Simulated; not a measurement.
# NiAgO2, r2SCAN: a self-consistent calculation at fixed positions

Program: an electronic-structure code (development build), plane waves with its own PAW datasets. The cell is strained, with displaced atoms. It was generated, and needn't be a real material.

## Input

Lengths are in Å, energies in eV and positions fractional. Keys for the starting density, mixing and convergence are left out.

```yaml
crystal:
  lattice:
    - [2.775301, 0.200718, 0.043712]
    - [-1.213823, 2.446618, -0.071255]
    - [-0.024811, -1.816824, 6.123675]
  atoms:
    - { symbol: Ni, position: [0.497833, 0.97453, 0.492181] }
    - { symbol: Ag, position: [0.961679, 0.995885, 0.012859] }
    - { symbol: O, position: [0.134962, 0.199644, 0.361096] }
    - { symbol: O, position: [0.86848, 0.781869, 0.650533] }
kpoints:
  mp_grid: { grid: [7, 7, 3], shift: [0.5, 0.0, 0.0] }
magnetization:
  spin_polarized: true
scf:
  occupations: { method: fermi_dirac }
hamiltonian:
  pseudopotentials: { kind: paw }
  xc: r2scan
basis:
  ecutwfc: 500
```

## Result

- Free energy: -14583.6190 eV per cell, -3645.9047 eV per atom (its zero depends on the PAW datasets)
- Energy extrapolated to zero smearing: -14583.6099 eV per cell
- Valence electrons: 49
- k-points at the start of the run: 74
- Spin: collinear
- Total spin moment of the cell: about 1.0 μB

Electrons near each atom are the smooth valence density's integral over a sphere (radii in Å: Ni 1.38, Ag 1.40, O 0.95). The spheres may overlap, only waves up to 11 Å⁻¹ are summed, and the values aren't ionic charges. The spin moments are the program's own, from other spheres that don't overlap.

| Atom | Electrons | Spin moment, μB |
|---|---|---|
| Ni 1 | 19.47 | 0.75 |
| Ag 2 | 18.12 | 0.00 |
| O 3 | 5.86 | 0.07 |
| O 4 | 5.75 | 0.08 |

Long-wave Fourier components of the smooth valence density, as its integral over the cell times exp(-iG·r), in electrons:

| h k l | d, Å | Re | Im |
|---|---|---|---|
| 0 0 1 | 6.085 | -6.47 | -1.91 |
| 0 0 2 | 3.042 | 23.8 | -0.59 |
| 1 0 0 | 2.554 | 3.66 | 2.39 |
| 0 1 -1 | 2.517 | 3.35 | 0.26 |
| 1 0 -1 | 2.471 | 23.6 | 3.00 |
| 0 1 0 | 2.409 | 24.1 | 2.27 |
| 1 -1 0 | 2.256 | 4.40 | 3.33 |
| 1 0 1 | 2.253 | 14.1 | 2.60 |
| 0 1 -2 | 2.251 | 14.0 | 1.61 |
| 1 -1 1 | 2.244 | 19.7 | 0.30 |
| 1 0 -2 | 2.094 | -8.20 | 4.07 |
| 0 1 1 | 2.037 | -7.44 | -2.81 |
| 0 0 3 | 2.028 | 3.62 | -4.28 |
| 1 -1 -1 | 2.006 | 12.8 | 0.61 |

This state isn't known to be the ground state.
